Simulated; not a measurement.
# Zn2Mn4O8, a composed functional: a self-consistent calculation at fixed positions

Program: an electronic-structure code (development build), plane waves with its own PAW datasets. The cell is strained, with displaced atoms. It was generated, and needn't be a real material.

## Input

Lengths are in Å, energies in eV and positions fractional. Keys for the starting density, mixing and convergence are left out.

```yaml
crystal:
  lattice:
    - [-0.069988, 5.698322, 0.025329]
    - [5.547229, -0.069988, -0.124841]
    - [2.839375, 2.793725, -4.528673]
  atoms:
    - { symbol: Zn, position: [0.003712, 0.006499, 0.995199] }
    - { symbol: Zn, position: [0.751152, 0.246691, 0.499032] }
    - { symbol: Mn, position: [0.875462, 0.624095, 0.752496] }
    - { symbol: Mn, position: [0.375137, 0.633739, 0.250763] }
    - { symbol: Mn, position: [0.374264, 0.618895, 0.753204] }
    - { symbol: Mn, position: [0.375385, 0.118121, 0.256949] }
    - { symbol: O, position: [0.615376, 0.388153, 0.228529] }
    - { symbol: O, position: [0.141617, 0.410803, 0.724119] }
    - { symbol: O, position: [0.1635, 0.384273, 0.227138] }
    - { symbol: O, position: [0.138, 0.869226, 0.727542] }
    - { symbol: O, position: [0.140651, 0.869184, 0.262776] }
    - { symbol: O, position: [0.609603, 0.386985, 0.78229] }
    - { symbol: O, position: [0.588592, 0.855702, 0.277655] }
    - { symbol: O, position: [0.616301, 0.84266, 0.769841] }
kpoints:
  mp_grid: { grid: [4, 4, 4], shift: [0.5, 0.0, 0.0] }
magnetization:
  spin_polarized: false
scf:
  occupations: { method: methfessel_paxton, width: 0.1843 }
  lower_state_search: "off"
hamiltonian:
  pseudopotentials: { kind: paw }
  xc: { exchange: { rpbe: 0.69, slater: 0.31 }, correlation: pbesol }
basis:
  ecutwfc: 420
```

## Result

- Free energy: -26619.6677 eV per cell, -1901.4048 eV per atom (its zero depends on the PAW datasets)
- Energy extrapolated to zero smearing: -26619.6585 eV per cell
- Valence electrons: 132
- k-points at the start of the run: 32
- Spin: not polarised

Electrons near each atom are the smooth valence density's integral over a sphere (radii in Å: Zn 1.40, Mn 1.40, O 0.95). The spheres may overlap, only waves up to 11 Å⁻¹ are summed, and the values aren't ionic charges.

| Atom | Electrons |
|---|---|
| Zn 1 | 11.92 |
| Zn 2 | 11.81 |
| Mn 3 | 15.48 |
| Mn 4 | 15.61 |
| Mn 5 | 15.60 |
| Mn 6 | 15.61 |
| O 7 | 5.71 |
| O 8 | 5.75 |
| O 9 | 5.71 |
| O 10 | 5.71 |
| O 11 | 5.73 |
| O 12 | 5.72 |
| O 13 | 5.74 |
| O 14 | 5.73 |

Long-wave Fourier components of the smooth valence density, as the integral over the cell of the density times exp(-iG·r), in electrons:

| h k l | d, Å | Re | Im |
|---|---|---|---|
| 1 0 0 | 4.824 | -11.4 | -11.7 |
| 0 1 1 | 4.809 | -10.7 | -11.6 |
| 1 0 1 | 4.788 | -10.4 | 11.4 |
| 0 1 0 | 4.620 | -10.1 | 10.9 |
| 0 0 1 | 4.475 | 0.09 | 0.18 |
| 1 -1 0 | 4.022 | -0.04 | 0.43 |
| 1 1 1 | 3.924 | -1.08 | -0.56 |
| 1 -1 -1 | 3.050 | 17.7 | -2.06 |
| 1 1 2 | 2.990 | 17.4 | 0.55 |
| 1 -1 1 | 2.936 | 17.1 | 1.12 |
| 1 1 0 | 2.913 | 17.2 | -1.38 |
| 2 0 1 | 2.848 | 17.0 | -0.51 |
| 0 2 1 | 2.771 | 16.8 | 2.03 |
| 0 1 2 | 2.678 | 20.8 | -21.5 |

This state isn't known to be the ground state. Spin polarisation was switched off, and a magnetic state may lie much lower.
